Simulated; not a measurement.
# H4Ba2N2, PBE: a self-consistent calculation at fixed positions

Program: an electronic-structure code (development build), plane waves with its own PAW datasets. The cell is a known structure type with other elements put in, then strained and with its atoms displaced. It was generated, and needn't be a real material.

## Input

Lengths are in Å, energies in eV and positions fractional. Keys for the starting density, mixing and convergence are left out.

```yaml
crystal:
  lattice:
    - [4.688302, 0.074442, 0.051455]
    - [0.063372, 4.185505, 0.082656]
    - [-0.573434, 0.120872, 6.17851]
  atoms:
    - { symbol: H, position: [0.300201, 0.04041, 0.887337] }
    - { symbol: H, position: [0.734879, 0.568109, 0.147207] }
    - { symbol: H, position: [0.702317, 0.956249, 0.114907] }
    - { symbol: H, position: [0.276327, 0.48482, 0.903879] }
    - { symbol: Ba, position: [0.223425, 0.240506, 0.26929] }
    - { symbol: Ba, position: [0.775972, 0.768232, 0.711116] }
    - { symbol: "N", position: [0.289379, 0.208567, 0.786259] }
    - { symbol: "N", position: [0.697726, 0.730117, 0.215525] }
kpoints:
  mp_grid: { grid: [4, 4, 3], shift: [0.0, 0.0, 0.0] }
magnetization:
  spin_polarized: false
scf:
  occupations: { method: fermi_dirac }
  lower_state_search: "off"
hamiltonian:
  pseudopotentials: { kind: paw }
  xc: pbe
basis:
  ecutwfc: 420
```

## Result

- Free energy: -12730.3286 eV per cell, -1591.2911 eV per atom (its zero depends on the PAW datasets)
- Energy extrapolated to zero smearing: -12730.2653 eV per cell
- Valence electrons: 34
- k-points at the start of the run: 26
- Spin: not polarised

Electrons near each atom are the smooth valence density's integral over a sphere (radii in Å: H 0.66, Ba 1.40, N 1.02). The spheres may overlap, only waves up to 11 Å⁻¹ are summed, and the values aren't ionic charges.

| Atom | Electrons |
|---|---|
| H 1 | 1.18 |
| H 2 | 1.40 |
| H 3 | 0.83 |
| H 4 | 0.61 |
| Ba 5 | 7.40 |
| Ba 6 | 7.38 |
| N 7 | 5.00 |
| N 8 | 5.29 |

Long-wave Fourier components of the smooth valence density, as its integral over the cell times exp(-iG·r), in electrons:

| h k l | d, Å | Re | Im |
|---|---|---|---|
| 0 0 1 | 6.181 | 1.91 | -0.33 |
| 1 0 0 | 4.671 | -1.18 | -0.19 |
| 0 1 0 | 4.181 | 1.49 | 0.40 |
| 1 0 -1 | 3.884 | -1.06 | -1.19 |
| 1 0 1 | 3.587 | -0.81 | -0.59 |
| 0 1 1 | 3.530 | -0.66 | 1.43 |
| 0 1 -1 | 3.400 | 0.20 | -2.13 |
| 1 1 0 | 3.170 | -15.1 | -1.41 |
| 0 0 2 | 3.090 | -13.0 | -0.74 |
| 1 -1 0 | 3.063 | 14.1 | -0.69 |
| 1 1 -1 | 2.850 | 2.29 | -0.22 |
| 1 -1 -1 | 2.841 | -2.34 | 0.68 |
| 1 1 1 | 2.792 | -3.73 | -0.21 |
| 1 0 -2 | 2.681 | -5.65 | -0.14 |

This state isn't known to be the ground state.
